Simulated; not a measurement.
# Zn2Y2Ba2, r2SCAN: a self-consistent calculation at fixed positions

Program: an electronic-structure code (development build), plane waves with its own PAW datasets. The cell is a known structure type with other elements put in, then strained and with its atoms displaced. It was generated, and needn't be a real material.

## Input

Lengths are in Å, energies in eV and positions fractional. Keys for the starting density, mixing and convergence are left out.

```yaml
crystal:
  lattice:
    - [4.708898, -0.034395, 0.047983]
    - [-2.384236, 4.130234, -0.025304]
    - [0.097166, -0.003068, 9.716314]
  atoms:
    - { symbol: Zn, position: [0.336835, 0.673392, 0.75254] }
    - { symbol: Zn, position: [0.663119, 0.321514, 0.252653] }
    - { symbol: "Y", position: [0.328181, 0.669838, 0.25403] }
    - { symbol: "Y", position: [0.668558, 0.338558, 0.7548] }
    - { symbol: Ba, position: [0.001874, 0.998132, 0.999699] }
    - { symbol: Ba, position: [0.994102, 0.985759, 0.49772] }
kpoints:
  mp_grid: { grid: [5, 5, 2], shift: [0.0, 0.5, 0.0] }
magnetization:
  spin_polarized: false
scf:
  occupations: { method: gaussian, width: 0.2385 }
  lower_state_search: "off"
hamiltonian:
  pseudopotentials: { kind: paw }
  xc: r2scan
basis:
  ecutwfc: 500
```

## Result

- Free energy: -26298.6978 eV per cell, -4383.1163 eV per atom (its zero depends on the PAW datasets)
- Energy extrapolated to zero smearing: -26298.6222 eV per cell
- Valence electrons: 66
- k-points at the start of the run: 26
- Spin: not polarised

Electrons near each atom are the smooth valence density's integral over a sphere (radii in Å: Zn 1.40, Y 1.40, Ba 1.40). The spheres may overlap, only waves up to 11 Å⁻¹ are summed, and the values aren't ionic charges.

| Atom | Electrons |
|---|---|
| Zn 1 | 11.38 |
| Zn 2 | 11.39 |
| Y 3 | 8.95 |
| Y 4 | 8.95 |
| Ba 5 | 7.42 |
| Ba 6 | 7.42 |

Long-wave Fourier components of the smooth valence density, as its integral over the cell times exp(-iG·r), in electrons:

| h k l | d, Å | Re | Im |
|---|---|---|---|
| 0 0 1 | 9.715 | 0.04 | -0.11 |
| 0 0 2 | 4.857 | -24.0 | 1.75 |
| 0 1 0 | 4.113 | -5.15 | 0.58 |
| 1 -1 0 | 4.112 | -6.89 | -0.49 |
| 1 0 0 | 4.061 | -6.21 | 0.06 |
| 1 -1 1 | 3.811 | -5.01 | 0.70 |
| 0 1 -1 | 3.788 | 5.85 | 0.23 |
| 0 1 1 | 3.787 | -5.86 | -1.03 |
| 1 0 1 | 3.770 | 4.95 | -0.35 |
| 1 -1 -1 | 3.763 | 5.07 | -0.52 |
| 1 0 -1 | 3.724 | -5.01 | -0.01 |
| 0 0 3 | 3.238 | -0.06 | -0.14 |
| 1 -1 2 | 3.166 | 22.3 | -0.72 |
| 1 0 2 | 3.142 | 21.4 | -0.33 |

This state isn't known to be the ground state.
